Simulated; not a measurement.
# HoCo3B2, PBE: a self-consistent calculation at fixed positions

Program: an electronic-structure code (development build), plane waves with its own PAW datasets. The cell is strained, with displaced atoms. It was generated, and needn't be a real material.

## Input

Lengths are in Å, energies in eV and positions fractional. Keys for the starting density, mixing and convergence are left out.

```yaml
crystal:
  lattice:
    - [4.953418, -0.004382, 0.002755]
    - [-2.480504, 4.287598, 0.00114]
    - [0.001659, 0.001751, 2.981568]
  atoms:
    - { symbol: Ho, position: [0.995799, 0.00386, 0.992982] }
    - { symbol: Co, position: [0.499795, 0.005482, 0.51801] }
    - { symbol: Co, position: [0.503091, 0.507734, 0.496067] }
    - { symbol: Co, position: [0.996741, 0.501174, 0.493873] }
    - { symbol: B, position: [0.333557, 0.670201, 0.004324] }
    - { symbol: B, position: [0.669129, 0.348589, 0.01096] }
kpoints:
  mp_grid: { grid: [4, 4, 6], shift: [0.5, 0.5, 0.0] }
magnetization:
  spin_polarized: false
scf:
  occupations: { method: fermi_dirac }
  lower_state_search: "off"
hamiltonian:
  pseudopotentials: { kind: paw }
  xc: pbe
basis:
  ecutwfc: 420
```

## Result

- Free energy: -27009.8387 eV per cell, -4501.6398 eV per atom (its zero depends on the PAW datasets)
- Energy extrapolated to zero smearing: -27009.4701 eV per cell
- Valence electrons: 78
- k-points at the start of the run: 48
- Spin: not polarised

Electrons near each atom are the smooth valence density's integral over a sphere (radii in Å: Ho 1.40, Co 1.39, B 1.15). The spheres may overlap, only waves up to 11 Å⁻¹ are summed, and the values aren't ionic charges.

| Atom | Electrons |
|---|---|
| Ho 1 | 19.13 |
| Co 2 | 17.46 |
| Co 3 | 17.55 |
| Co 4 | 17.52 |
| B 5 | 3.11 |
| B 6 | 3.14 |

Long-wave Fourier components of the smooth valence density, as its integral over the cell times exp(-iG·r), in electrons:

| h k l | d, Å | Re | Im |
|---|---|---|---|
| 1 -1 0 | 4.292 | 0.05 | 0.24 |
| 0 1 0 | 4.285 | -0.18 | 0.04 |
| 1 0 0 | 4.285 | -0.03 | 1.02 |
| 0 0 1 | 2.982 | -21.4 | 1.08 |
| 1 -2 0 | 2.477 | 2.21 | -0.18 |
| 2 -1 0 | 2.477 | 2.17 | 0.73 |
| 1 1 0 | 2.473 | 2.15 | -0.65 |
| 1 0 1 | 2.449 | 21.8 | -0.99 |
| 1 -1 1 | 2.449 | 21.7 | 0.36 |
| 0 1 1 | 2.449 | 21.8 | 2.09 |
| 1 -1 -1 | 2.448 | 21.8 | 1.48 |
| 0 1 -1 | 2.446 | 21.7 | -3.02 |
| 1 0 -1 | 2.446 | 21.7 | 0.75 |
| 2 -2 0 | 2.146 | 39.6 | 2.82 |

This state isn't known to be the ground state.
